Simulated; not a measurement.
# NiFe, PBE with spin-orbit coupling: a self-consistent calculation at fixed positions

Program: an electronic-structure code (development build), plane waves with its own PAW datasets. The cell is a known structure type with other elements put in, at an estimated volume. It was generated, and needn't be a real material.

## Input

Lengths are in Å, energies in eV and positions fractional. Keys for the starting density, mixing and convergence are left out.

```yaml
crystal:
  lattice:
    - [2.80363303, 0.0, 0.0]
    - [0.0, 2.80363303, 0.0]
    - [0.0, 0.0, 2.80363303]
  atoms:
    - { symbol: Ni, position: [0.0, 0.0, 0.0], spin: 1.28, spin_axis: [0.0, 0.0, 1.0] }
    - { symbol: Fe, position: [0.5, 0.5, 0.5], spin: 2.56, spin_axis: [0.76313, 0.0, -0.64624] }
kpoints:
  mp_grid: { grid: [6, 6, 6], shift: [0.0, 0.0, 0.0] }
magnetization:
  noncollinear: true
  spin_orbit: true
scf:
  occupations: { method: fermi_dirac, width: 0.0546 }
hamiltonian:
  pseudopotentials: { kind: paw_fr }
  xc: pbe
basis:
  ecutwfc: 420
```

## Result

The moments were held by a constraint that the input above leaves out: spin_locking {"lock_directions": true}.

- Free energy: -10320.2867 eV per cell, -5160.1433 eV per atom (its zero depends on the PAW datasets)
- Energy extrapolated to zero smearing: -10320.2685 eV per cell
- Valence electrons: 34
- k-points at the start of the run: 80
- Spin: spinor wavefunctions
- Total spin moment of the cell: about (2.0, 0.0, -1.7) μB

Electrons near each atom are the smooth valence density's integral over a sphere (radii in Å: Ni 1.38, Fe 1.40). The spheres may overlap, only waves up to 11 Å⁻¹ are summed, and the values aren't ionic charges. The spin moments are the program's own, under a smooth weight round each atom that overlaps its neighbours', so an atom can show some of a neighbour's spin and they needn't add up to the total.

| Atom | Electrons | Spin moment (x, y, z), μB |
|---|---|---|
| Ni 1 | 18.04 | 0.06, 0.00, -0.05 |
| Fe 2 | 15.94 | 1.93, 0.00, -1.63 |

Long-wave Fourier components of the smooth valence density, as the integral over the cell of the density times exp(-iG·r), in electrons:

| h k l | d, Å | Re | Im |
|---|---|---|---|
| 0 0 1 | 2.804 | 2.21 | 0.00 |
| 0 1 0 | 2.804 | 2.21 | 0.00 |
| 1 0 0 | 2.804 | 2.21 | 0.00 |
| 0 1 1 | 1.982 | 18.6 | 0.00 |
| 0 1 -1 | 1.982 | 18.6 | 0.00 |
| 1 0 1 | 1.982 | 18.6 | 0.00 |
| 1 0 -1 | 1.982 | 18.6 | 0.00 |
| 1 1 0 | 1.982 | 18.6 | 0.00 |
| 1 -1 0 | 1.982 | 18.6 | 0.00 |
| 1 1 1 | 1.619 | 1.91 | 0.00 |
| 1 1 -1 | 1.619 | 1.91 | 0.00 |
| 1 -1 1 | 1.619 | 1.91 | 0.00 |
| 1 -1 -1 | 1.619 | 1.91 | 0.00 |
| 0 0 2 | 1.402 | 12.5 | 0.00 |
